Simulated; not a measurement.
# Bi2Cd2I2Se4, PBE: a self-consistent calculation at fixed positions

Program: an electronic-structure code (development build), plane waves with its own PAW datasets. The cell matches entry 4001496 of the Crystallography Open Database, at 1.033 times its volume per atom.

## Input

Lengths are in Å, energies in eV and positions fractional. Keys for the starting density, mixing and convergence are left out.

```yaml
crystal:
  lattice:
    - [0.0, 4.237876, 0.0]
    - [6.904239, -2.118938, 0.0]
    - [0.158263, 0.0, -10.303335]
  atoms:
    - { symbol: Bi, position: [0.28679, 0.57358, 0.31286] }
    - { symbol: Bi, position: [0.71321, 0.42642, 0.68714] }
    - { symbol: Cd, position: [0.0, 0.0, 0.5] }
    - { symbol: Cd, position: [0.0, 0.0, 0.0] }
    - { symbol: I, position: [0.36088, 0.72176, 0.9234] }
    - { symbol: I, position: [0.63912, 0.27824, 0.0766] }
    - { symbol: Se, position: [0.92128, 0.84256, 0.25835] }
    - { symbol: Se, position: [0.07872, 0.15744, 0.74165] }
    - { symbol: Se, position: [0.35803, 0.71606, 0.55798] }
    - { symbol: Se, position: [0.64197, 0.28394, 0.44202] }
kpoints:
  mp_grid: { grid: [5, 3, 2], shift: [0.0, 0.5, 0.5] }
magnetization:
  spin_polarized: false
scf:
  occupations: { method: fermi_dirac }
  lower_state_search: "off"
hamiltonian:
  pseudopotentials: { kind: paw }
  xc: pbe
basis:
  ecutwfc: 420
```

## Result

- Free energy: -78208.8245 eV per cell, -7820.8825 eV per atom (its zero depends on the PAW datasets)
- Energy extrapolated to zero smearing: -78208.8243 eV per cell
- Valence electrons: 168
- k-points at the start of the run: 15
- Spin: not polarised

Electrons near each atom are the smooth valence density's integral over a sphere (radii in Å: Bi 1.40, Cd 1.40, I 1.40, Se 1.40). The spheres may overlap, only waves up to 11 Å⁻¹ are summed, and the values aren't ionic charges.

| Atom | Electrons |
|---|---|
| Bi 1 | 12.64 |
| Bi 2 | 12.64 |
| Cd 3 | 18.60 |
| Cd 4 | 18.58 |
| I 5 | 15.08 |
| I 6 | 15.08 |
| Se 7 | 14.96 |
| Se 8 | 14.96 |
| Se 9 | 14.96 |
| Se 10 | 14.96 |

Long-wave Fourier components of the smooth valence density, as its integral over the cell times exp(-iG·r), in electrons:

| h k l | d, Å | Re | Im |
|---|---|---|---|
| 0 0 1 | 10.303 | -12.5 | 0.00 |
| 0 1 0 | 6.903 | 18.0 | 0.00 |
| 0 1 1 | 5.776 | 19.2 | 0.00 |
| 0 1 -1 | 5.695 | -1.98 | 0.00 |
| 0 0 2 | 5.152 | 27.1 | 0.00 |
| 0 1 2 | 4.160 | 11.5 | 0.00 |
| 0 1 -2 | 4.099 | 36.2 | 0.00 |
| 1 0 0 | 4.051 | 17.2 | 0.00 |
| 1 -1 0 | 4.051 | 17.2 | 0.00 |
| 1 0 1 | 3.776 | 11.2 | 0.00 |
| 1 -1 -1 | 3.776 | 11.2 | 0.00 |
| 1 0 -1 | 3.765 | -8.50 | 0.00 |
| 1 -1 1 | 3.765 | -8.50 | 0.00 |
| 0 2 0 | 3.452 | -12.2 | 0.00 |

This state isn't known to be the ground state.
